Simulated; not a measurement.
# Ca3Al7Ag2, PBEsol: a self-consistent calculation at fixed positions

Program: an electronic-structure code (development build), plane waves with its own PAW datasets. The cell is a known structure type with other elements put in, then strained and with its atoms displaced. It was generated, and needn't be a real material.

## Input

Lengths are in Å, energies in eV and positions fractional. Keys for the starting density, mixing and convergence are left out.

```yaml
crystal:
  lattice:
    - [2.885057, 4.835198, 0.009155]
    - [-2.737619, 4.750075, 0.080169]
    - [-0.161328, -3.113619, 8.548016]
  atoms:
    - { symbol: Ca, position: [0.97213, 0.0075, 0.991146] }
    - { symbol: Ca, position: [0.147076, 0.1401, 0.440973] }
    - { symbol: Ca, position: [0.884417, 0.815045, 0.551803] }
    - { symbol: Al, position: [0.570814, 0.08976, 0.242001] }
    - { symbol: Al, position: [0.57308, 0.60696, 0.262276] }
    - { symbol: Al, position: [0.055884, 0.615613, 0.236946] }
    - { symbol: Al, position: [0.402074, 0.904566, 0.744798] }
    - { symbol: Al, position: [0.910961, 0.405995, 0.745705] }
    - { symbol: Al, position: [0.428795, 0.391946, 0.732585] }
    - { symbol: Al, position: [0.475275, 0.53183, 0.493859] }
    - { symbol: Ag, position: [0.327955, 0.354858, 0.014348] }
    - { symbol: Ag, position: [0.655232, 0.665726, 0.000284] }
kpoints:
  mp_grid: { grid: [4, 4, 2], shift: [0.0, 0.5, 0.5] }
magnetization:
  spin_polarized: false
scf:
  occupations: { method: methfessel_paxton, width: 0.0823 }
  lower_state_search: "off"
hamiltonian:
  pseudopotentials: { kind: paw }
  xc: pbesol
basis:
  ecutwfc: 420
```

## Result

- Free energy: -24100.5922 eV per cell, -2008.3827 eV per atom (its zero depends on the PAW datasets)
- Energy extrapolated to zero smearing: -24100.5924 eV per cell
- Valence electrons: 89
- k-points at the start of the run: 16
- Spin: not polarised

Electrons near each atom are the smooth valence density's integral over a sphere (radii in Å: Ca 1.40, Al 1.40, Ag 1.40). The spheres may overlap, only waves up to 11 Å⁻¹ are summed, and the values aren't ionic charges.

| Atom | Electrons |
|---|---|
| Ca 1 | 8.43 |
| Ca 2 | 8.62 |
| Ca 3 | 8.63 |
| Al 4 | 2.20 |
| Al 5 | 2.24 |
| Al 6 | 2.24 |
| Al 7 | 2.17 |
| Al 8 | 2.12 |
| Al 9 | 2.17 |
| Al 10 | 2.28 |
| Ag 11 | 18.25 |
| Ag 12 | 18.26 |

Long-wave Fourier components of the smooth valence density, as its integral over the cell times exp(-iG·r), in electrons:

| h k l | d, Å | Re | Im |
|---|---|---|---|
| 0 0 1 | 8.575 | 25.0 | -1.63 |
| 1 0 0 | 4.815 | -3.11 | -0.76 |
| 0 1 0 | 4.730 | -6.33 | 2.48 |
| 1 1 -1 | 4.693 | -2.85 | 0.18 |
| 1 0 -1 | 4.610 | -13.1 | 0.33 |
| 1 1 0 | 4.518 | -9.77 | 0.68 |
| 0 1 -1 | 4.437 | -12.4 | -0.96 |
| 0 0 2 | 4.287 | 41.9 | -2.04 |
| 0 1 1 | 3.898 | -18.3 | -0.04 |
| 1 0 1 | 3.880 | -19.2 | 2.63 |
| 1 1 -2 | 3.806 | -17.3 | -1.17 |
| 1 0 -2 | 3.576 | -4.38 | -1.62 |
| 1 1 1 | 3.540 | -4.72 | 2.13 |
| 0 1 -2 | 3.449 | -8.48 | -1.47 |

This state isn't known to be the ground state.
